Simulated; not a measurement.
# Pt5Sr2Si4, r2SCAN +U: a self-consistent calculation at fixed positions

Program: an electronic-structure code (development build), plane waves with its own PAW datasets. The cell is a known structure type with other elements put in, then strained and with its atoms displaced. It was generated, and needn't be a real material.

## Input

Lengths are in Å, energies in eV and positions fractional. Keys for the starting density, mixing and convergence are left out.

```yaml
crystal:
  lattice:
    - [-5.980621, -0.019086, 0.087746]
    - [2.898198, 0.023343, 6.3417]
    - [3.007555, 5.618888, -0.031995]
  atoms:
    - { symbol: Pt, position: [0.192917, 0.505017, 0.479819] }
    - { symbol: Pt, position: [0.761249, 0.498464, 0.487367] }
    - { symbol: Pt, position: [0.951116, 0.995964, 0.480129] }
    - { symbol: Pt, position: [0.447645, 0.991253, 0.475984] }
    - { symbol: Pt, position: [0.579863, 0.008528, 0.054546] }
    - { symbol: Sr, position: [0.157041, 0.298869, 0.994668] }
    - { symbol: Sr, position: [0.869616, 0.722675, 0.981905] }
    - { symbol: Si, position: [0.444877, 0.298629, 0.660306] }
    - { symbol: Si, position: [0.822731, 0.253492, 0.317552] }
    - { symbol: Si, position: [0.556584, 0.765106, 0.369649] }
    - { symbol: Si, position: [0.204157, 0.760064, 0.709737] }
kpoints:
  mp_grid: { grid: [4, 3, 3], shift: [0.5, 0.5, 0.0] }
magnetization:
  spin_polarized: false
scf:
  occupations: { method: fermi_dirac }
  lower_state_search: "off"
hamiltonian:
  pseudopotentials: { kind: paw }
  xc: r2scan
  hubbard:
    projectors: all-electron-ortho-atomic
    sites: [{ species: Pt, l: d, u_eff: 7.34 }]
basis:
  ecutwfc: 500
```

## Result

- Free energy: -72343.7898 eV per cell, -6576.7082 eV per atom (its zero depends on the PAW datasets)
- Energy extrapolated to zero smearing: -72343.7324 eV per cell
- Valence electrons: 126
- k-points at the start of the run: 18
- Spin: not polarised

Electrons near each atom are the smooth valence density's integral over a sphere (radii in Å: Pt 1.40, Sr 1.40, Si 1.40). The spheres may overlap, only waves up to 11 Å⁻¹ are summed, and the values aren't ionic charges.

| Atom | Electrons |
|---|---|
| Pt 1 | 17.70 |
| Pt 2 | 17.46 |
| Pt 3 | 17.74 |
| Pt 4 | 17.30 |
| Pt 5 | 17.48 |
| Sr 6 | 7.98 |
| Sr 7 | 8.00 |
| Si 8 | 3.47 |
| Si 9 | 4.84 |
| Si 10 | 4.32 |
| Si 11 | 3.57 |

Eigenvalues of the Hubbard occupation matrices (for one spin):

- Pt 1 5d: 0.89 0.92 0.94 0.95 0.96
- Pt 2 5d: 0.89 0.92 0.95 0.95 0.96
- Pt 3 5d: 0.85 0.94 0.95 0.96 0.97
- Pt 4 5d: 0.85 0.95 0.96 0.96 0.97
- Pt 5 5d: 0.86 0.94 0.95 0.96 0.97

Long-wave Fourier components of the smooth valence density, as its integral over the cell times exp(-iG·r), in electrons:

| h k l | d, Å | Re | Im |
|---|---|---|---|
| 0 1 0 | 6.383 | 11.7 | 1.15 |
| 0 0 1 | 5.609 | -37.2 | -11.1 |
| 1 0 -1 | 4.929 | -14.8 | 0.79 |
| 1 0 0 | 4.913 | -0.87 | 6.94 |
| 1 -1 -1 | 4.847 | -5.19 | -0.70 |
| 1 -1 0 | 4.818 | -14.0 | 5.88 |
| 0 1 1 | 4.223 | 9.17 | -8.28 |
| 0 1 -1 | 4.204 | 11.7 | 4.38 |
| 1 1 -1 | 3.355 | -14.2 | 4.79 |
| 1 1 0 | 3.355 | -22.1 | 6.46 |
| 1 -2 -1 | 3.278 | -24.2 | -0.17 |
| 1 -2 0 | 3.265 | -13.4 | 6.39 |
| 0 2 0 | 3.192 | 44.5 | 2.60 |
| 1 0 -2 | 3.094 | 0.52 | -3.04 |

This state isn't known to be the ground state.
